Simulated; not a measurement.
# Mn2O6La2, PBE +U: a self-consistent calculation at fixed positions

Program: an electronic-structure code (development build), plane waves with its own PAW datasets. The cell is a known structure type with other elements put in, at an estimated volume. It was generated, and needn't be a real material.

## Input

Lengths are in Å, energies in eV and positions fractional. Keys for the starting density, mixing and convergence are left out.

```yaml
crystal:
  lattice:
    - [0.0, 3.98008411, 3.98008411]
    - [3.98008411, 0.0, 3.98008411]
    - [3.98008411, 3.98008411, 0.0]
  atoms:
    - { symbol: Mn, position: [0.0, 0.0, 0.0], spin: 4.0 }
    - { symbol: Mn, position: [0.5, 0.5, 0.5], spin: 4.0 }
    - { symbol: O, position: [0.75, 0.25, 0.25] }
    - { symbol: O, position: [0.25, 0.75, 0.75] }
    - { symbol: O, position: [0.25, 0.75, 0.25] }
    - { symbol: O, position: [0.75, 0.25, 0.75] }
    - { symbol: O, position: [0.25, 0.25, 0.75] }
    - { symbol: O, position: [0.75, 0.75, 0.25] }
    - { symbol: La, position: [0.25, 0.25, 0.25] }
    - { symbol: La, position: [0.75, 0.75, 0.75] }
kpoints:
  mp_grid: { grid: [4, 4, 4], shift: [0.0, 0.0, 0.0] }
magnetization:
  spin_polarized: true
scf:
  occupations: { method: fermi_dirac, width: 0.0945 }
hamiltonian:
  pseudopotentials: { kind: paw }
  xc: pbe
  hubbard:
    projectors: all-electron-ortho-atomic
    sites: [{ species: Mn, l: d, u_eff: 2.98 }]
basis:
  ecutwfc: 420
```

## Result

- Free energy: -23710.2831 eV per cell, -2371.0283 eV per atom (its zero depends on the PAW datasets)
- Energy extrapolated to zero smearing: -23710.2551 eV per cell
- Valence electrons: 88
- k-points at the start of the run: 8
- Spin: collinear
- Total spin moment of the cell: about 8.0 μB

Electrons near each atom are the smooth valence density's integral over a sphere (radii in Å: Mn 1.40, O 0.95, La 1.40). The spheres may overlap, only waves up to 11 Å⁻¹ are summed, and the values aren't ionic charges. The spin moments are the program's own, from other spheres that don't overlap.

| Atom | Electrons | Spin moment, μB |
|---|---|---|
| Mn 1 | 15.10 | 3.46 |
| Mn 2 | 15.10 | 3.46 |
| O 3 | 5.68 | -0.01 |
| O 4 | 5.68 | -0.01 |
| O 5 | 5.68 | -0.01 |
| O 6 | 5.68 | -0.01 |
| O 7 | 5.68 | -0.01 |
| O 8 | 5.68 | -0.01 |
| La 9 | 8.03 | 0.02 |
| La 10 | 8.03 | 0.02 |

Long-wave Fourier components of the smooth valence density, as its integral over the cell times exp(-iG·r), in electrons:

| h k l | d, Å | Re | Im |
|---|---|---|---|
| 0 1 1 | 3.980 | 22.2 | 0.00 |
| 1 0 1 | 3.980 | 22.2 | 0.00 |
| 1 1 0 | 3.980 | 22.2 | 0.00 |
| 0 1 -1 | 2.814 | 18.2 | 0.00 |
| 1 0 -1 | 2.814 | 18.2 | 0.00 |
| 1 1 2 | 2.814 | 18.2 | 0.00 |
| 1 2 1 | 2.814 | 18.2 | 0.00 |
| 1 -1 0 | 2.814 | 18.2 | 0.00 |
| 2 1 1 | 2.814 | 18.2 | 0.00 |
| 0 0 2 | 2.298 | -9.08 | 0.00 |
| 0 2 0 | 2.298 | -9.08 | 0.00 |
| 2 0 0 | 2.298 | -9.08 | 0.00 |
| 2 2 2 | 2.298 | -9.08 | 0.00 |
| 0 2 2 | 1.990 | 35.7 | 0.00 |

This state isn't known to be the ground state.
